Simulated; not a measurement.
# Th4Mg8, a composed functional: a self-consistent calculation at fixed positions

Program: an electronic-structure code (development build), plane waves with its own PAW datasets. The cell is a crystal's, with a point defect. It was generated, and needn't be a real material.

## Input

Lengths are in Å, energies in eV and positions fractional. Keys for the starting density, mixing and convergence are left out.

```yaml
crystal:
  lattice:
    - [-4.09784, -0.066798, 4.395483]
    - [4.180744, 0.25139, 4.478387]
    - [0.318188, 8.246305, 0.184593]
  atoms:
    - { symbol: Th, position: [0.990999, 0.984283, 0.985908] }
    - { symbol: Th, position: [0.525291, 0.478715, 0.502292] }
    - { symbol: Th, position: [0.011442, 0.513093, 0.250166] }
    - { symbol: Mg, position: [0.473155, 0.016697, 0.734294] }
    - { symbol: Mg, position: [0.967613, 0.257829, 0.61924] }
    - { symbol: Th, position: [0.542045, 0.707517, 0.123444] }
    - { symbol: Mg, position: [0.250752, 0.499711, 0.852402] }
    - { symbol: Mg, position: [0.789888, 0.009141, 0.386695] }
    - { symbol: Mg, position: [0.265496, 0.015499, 0.381926] }
    - { symbol: Mg, position: [0.732129, 0.494314, 0.871643] }
    - { symbol: Mg, position: [0.996932, 0.747396, 0.619035] }
    - { symbol: Mg, position: [0.506696, 0.229513, 0.11684] }
kpoints:
  mp_grid: { grid: [3, 3, 3], shift: [0.5, 0.0, 0.5] }
magnetization:
  spin_polarized: false
scf:
  occupations: { method: gaussian, width: 0.0177 }
  lower_state_search: "off"
hamiltonian:
  pseudopotentials: { kind: paw }
  xc: { exchange: r2scan, correlation: pbe }
basis:
  ecutwfc: 500
```

## Result

- Free energy: -68378.0207 eV per cell, -5698.1684 eV per atom (its zero depends on the PAW datasets)
- Energy extrapolated to zero smearing: -68378.0197 eV per cell
- Valence electrons: 128
- k-points at the start of the run: 14
- Spin: not polarised

Electrons near each atom are the smooth valence density's integral over a sphere (radii in Å: Th 1.40, Mg 1.40). The spheres may overlap, only waves up to 11 Å⁻¹ are summed, and the values aren't ionic charges.

| Atom | Electrons |
|---|---|
| Th 1 | 8.47 |
| Th 2 | 8.52 |
| Th 3 | 8.57 |
| Mg 4 | 8.78 |
| Mg 5 | 9.08 |
| Th 6 | 8.74 |
| Mg 7 | 9.01 |
| Mg 8 | 9.05 |
| Mg 9 | 8.99 |
| Mg 10 | 9.13 |
| Mg 11 | 9.02 |
| Mg 12 | 9.07 |

Long-wave Fourier components of the smooth valence density, as its integral over the cell times exp(-iG·r), in electrons:

| h k l | d, Å | Re | Im |
|---|---|---|---|
| 0 0 1 | 8.223 | -2.40 | 1.37 |
| 0 1 0 | 6.095 | -1.82 | -2.55 |
| 1 0 0 | 5.993 | 0.60 | 4.20 |
| 0 1 1 | 5.109 | -9.19 | -5.55 |
| 1 0 -1 | 4.907 | -11.5 | -5.05 |
| 1 0 1 | 4.782 | -8.48 | 5.88 |
| 0 1 -1 | 4.708 | -10.3 | 9.03 |
| 1 1 0 | 4.433 | 0.94 | 2.76 |
| 1 -1 0 | 4.130 | 0.27 | -7.36 |
| 0 0 2 | 4.111 | -0.41 | 0.77 |
| 1 1 1 | 3.973 | 1.03 | 2.08 |
| 1 1 -1 | 3.835 | -1.87 | 2.36 |
| 1 -1 -1 | 3.809 | 3.28 | 3.06 |
| 1 -1 1 | 3.582 | 1.87 | -6.09 |

This state isn't known to be the ground state.
